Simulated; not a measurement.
# Cs2Br6Fe2, B3LYP5: a self-consistent calculation at fixed positions

Program: an electronic-structure code (development build), plane waves with its own PAW datasets. The cell is a known structure type with other elements put in, at an estimated volume. It was generated, and needn't be a real material.

## Input

Lengths are in Å, energies in eV and positions fractional. Keys for the starting density, mixing and convergence are left out.

```yaml
crystal:
  lattice:
    - [3.710093, 6.426069, 0.0]
    - [-3.710093, 6.426069, 0.0]
    - [0.0, 0.0, 6.185195]
  atoms:
    - { symbol: Cs, position: [0.3333, 0.3334, 0.75] }
    - { symbol: Cs, position: [0.6666, 0.6667, 0.25] }
    - { symbol: Br, position: [0.15754, 0.15754, 0.25] }
    - { symbol: Br, position: [0.84246, 0.31508, 0.75] }
    - { symbol: Br, position: [0.68492, 0.15754, 0.25] }
    - { symbol: Br, position: [0.84246, 0.84246, 0.75] }
    - { symbol: Br, position: [0.15754, 0.68492, 0.25] }
    - { symbol: Br, position: [0.31508, 0.84246, 0.75] }
    - { symbol: Fe, position: [0.0, 0.0, 0.0] }
    - { symbol: Fe, position: [0.0, 0.0, 0.5] }
kpoints:
  mp_grid: { grid: [2, 2, 2], shift: [0, 0, 0] }
magnetization:
  spin_polarized: false
scf:
  occupations: { method: fermi_dirac, width: 0.144 }
hamiltonian:
  pseudopotentials: { kind: paw }
  xc: b3lyp5
basis:
  ecutwfc: 420
```

## Result

The hybrid ran on the mesh above. Its free energy and density were then corrected to a 3×3×3 mesh, by adding the change that a BLYP run showed between the two meshes.

- Free energy: -37079.3745 eV per cell, -3707.9375 eV per atom (its zero depends on the PAW datasets)
- Valence electrons: 92
- k-points at the start of the run: 6
- Spin: not polarised

Electrons near each atom are the smooth valence density's integral over a sphere (radii in Å: Cs 1.40, Br 1.40, Fe 1.40). The spheres may overlap, only waves up to 11 Å⁻¹ are summed, and the values aren't ionic charges.

| Atom | Electrons |
|---|---|
| Cs 1 | 6.67 |
| Cs 2 | 6.67 |
| Br 3 | 6.15 |
| Br 4 | 6.15 |
| Br 5 | 6.15 |
| Br 6 | 6.15 |
| Br 7 | 6.15 |
| Br 8 | 6.15 |
| Fe 9 | 15.39 |
| Fe 10 | 15.39 |

Long-wave Fourier components of the smooth valence density, as its integral over the cell times exp(-iG·r), in electrons:

| h k l | d, Å | Re | Im |
|---|---|---|---|
| 1 0 0 | 6.426 | 30.6 | 0.00 |
| 0 1 0 | 6.426 | 30.6 | 0.00 |
| 1 1 0 | 6.426 | 30.6 | 0.00 |
| 0 1 1 | 4.456 | 1.92 | 0.00 |
| 0 1 -1 | 4.456 | -1.92 | 0.00 |
| 1 0 1 | 4.456 | 1.92 | 0.00 |
| 1 0 -1 | 4.456 | -1.92 | 0.00 |
| 1 1 1 | 4.456 | -1.92 | 0.00 |
| 1 1 -1 | 4.456 | 1.92 | 0.00 |
| 1 -1 0 | 3.710 | 25.8 | 0.01 |
| 2 1 0 | 3.710 | 25.8 | 0.00 |
| 1 2 0 | 3.710 | 25.8 | 0.00 |
| 2 0 0 | 3.213 | 10.6 | 0.00 |
| 0 2 0 | 3.213 | 10.6 | 0.00 |

This state isn't known to be the ground state.
